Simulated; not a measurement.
# O3C2, HSE06: a self-consistent calculation at fixed positions

Program: an electronic-structure code (development build), plane waves with its own PAW datasets. The system is an isolated atom, molecule or cluster in a periodic box.

## Input

Lengths are in Å, energies in eV and positions fractional. Keys for the starting density, mixing and convergence are left out.

```yaml
crystal:
  lattice:
    - [14.900415, 0.0, 0.0]
    - [0.0, 10.629652, 0.0]
    - [0.0, 0.0, 11.015707]
  atoms:
    - { symbol: O, position: [0.497231866, 0.502004964, 0.501279085] }
    - { symbol: C, position: [0.415249196, 0.487413289, 0.479988192] }
    - { symbol: O, position: [0.339123251, 0.475375598, 0.458715621] }
    - { symbol: C, position: [0.584001948, 0.514157564, 0.522678985] }
    - { symbol: O, position: [0.660876749, 0.524624402, 0.541284379] }
kpoints:
  mp_grid: { grid: [1, 1, 1], shift: [0, 0, 0] }
magnetization:
  spin_polarized: false
scf:
  occupations: { method: gaussian, width: 0.0357 }
hamiltonian:
  pseudopotentials: { kind: paw }
  xc: hse06
basis:
  ecutwfc: 420
```

## Result

- Free energy: -2191.4549 eV per cell, -438.2910 eV per atom (its zero depends on the PAW datasets)
- Valence electrons: 26
- k-points at the start of the run: 1
- Spin: not polarised

Electrons near each atom are the smooth valence density's integral over a sphere (radii in Å: O 0.95, C 1.06). The spheres may overlap, only waves up to 11 Å⁻¹ are summed, and the values aren't ionic charges.

| Atom | Electrons |
|---|---|
| O 1 | 6.23 |
| C 2 | 5.56 |
| O 3 | 5.94 |
| C 4 | 5.31 |
| O 5 | 5.92 |

Long-wave Fourier components of the smooth valence density, as its integral over the cell times exp(-iG·r), in electrons:

| h k l | d, Å | Re | Im |
|---|---|---|---|
| 1 0 0 | 14.900 | -18.8 | -0.08 |
| 0 0 1 | 11.016 | -24.6 | 0.12 |
| 0 1 0 | 10.630 | -24.8 | 0.12 |
| 1 0 1 | 8.858 | 14.8 | -0.02 |
| 1 0 -1 | 8.858 | 20.9 | 0.20 |
| 1 1 0 | 8.653 | 16.1 | -0.03 |
| 1 -1 0 | 8.653 | 19.8 | 0.20 |
| 0 1 1 | 7.649 | 23.0 | -0.23 |
| 0 1 -1 | 7.649 | 24.1 | 0.00 |
| 2 0 0 | 7.450 | 4.00 | 0.15 |
| 1 1 1 | 6.805 | -12.2 | 0.12 |
| 1 1 -1 | 6.805 | -18.6 | -0.09 |
| 1 -1 1 | 6.805 | -16.2 | -0.09 |
| 1 -1 -1 | 6.805 | -21.4 | -0.31 |

This state isn't known to be the ground state.
